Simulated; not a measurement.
# TlS2Cr, HSE06: a self-consistent calculation at fixed positions

Program: an electronic-structure code (development build), plane waves with its own PAW datasets. The cell is strained, with displaced atoms. It was generated, and needn't be a real material.

## Input

Lengths are in Å, energies in eV and positions fractional. Keys for the starting density, mixing and convergence are left out.

```yaml
crystal:
  lattice:
    - [3.610248, 0.031818, 0.028817]
    - [-1.777569, 3.046673, -0.003038]
    - [-1.736426, 1.032064, 7.401792]
  atoms:
    - { symbol: Tl, position: [0.180913, 0.825664, 0.506278] }
    - { symbol: S, position: [0.385714, 0.604081, 0.173019] }
    - { symbol: Cr, position: [0.029794, 0.973888, 0.008398], spin: 3.0 }
    - { symbol: S, position: [0.600328, 0.385751, 0.83004] }
kpoints:
  mp_grid: { grid: [6, 6, 3], shift: [0, 0, 0] }
magnetization:
  spin_polarized: true
scf:
  occupations: { method: fermi_dirac }
hamiltonian:
  pseudopotentials: { kind: paw }
  xc: hse06
basis:
  ecutwfc: 420
```

## Result

- Free energy: -16632.3992 eV per cell, -4158.0998 eV per atom (its zero depends on the PAW datasets)
- Energy extrapolated to zero smearing: -16632.3986 eV per cell
- Valence electrons: 39
- k-points at the start of the run: 56
- Spin: collinear
- Total spin moment of the cell: about 3.0 μB

Electrons near each atom are the smooth valence density's integral over a sphere (radii in Å: Tl 1.40, S 1.32, Cr 1.40). The spheres may overlap, only waves up to 11 Å⁻¹ are summed, and the values aren't ionic charges. The spin moments are the program's own, from other spheres that don't overlap.

| Atom | Electrons | Spin moment, μB |
|---|---|---|
| Tl 1 | 11.16 | 0.00 |
| S 2 | 5.46 | -0.08 |
| Cr 3 | 13.37 | 2.76 |
| S 4 | 5.42 | -0.07 |

Long-wave Fourier components of the smooth valence density, as its integral over the cell times exp(-iG·r), in electrons:

| h k l | d, Å | Re | Im |
|---|---|---|---|
| 0 0 1 | 7.412 | 6.46 | -0.27 |
| 0 0 2 | 3.706 | 14.7 | -1.67 |
| 1 0 0 | 3.111 | 7.96 | -8.52 |
| 1 -1 -1 | 3.052 | 8.90 | 2.88 |
| 0 1 0 | 3.031 | 8.24 | 7.65 |
| 1 0 -1 | 3.003 | 7.04 | 5.00 |
| 1 -1 0 | 2.981 | 5.60 | -8.62 |
| 0 1 1 | 2.958 | 6.82 | -4.91 |
| 1 0 1 | 2.751 | 1.95 | 3.56 |
| 1 -1 -2 | 2.687 | 1.04 | -7.40 |
| 0 1 -1 | 2.674 | 1.93 | -3.82 |
| 1 -1 1 | 2.547 | 14.8 | 1.12 |
| 1 0 -2 | 2.541 | 14.5 | -5.44 |
| 0 1 2 | 2.530 | 14.7 | 5.36 |

This state isn't known to be the ground state. A hybrid can settle in a wrong state on a partly filled d or f shell, so these values are doubtful.
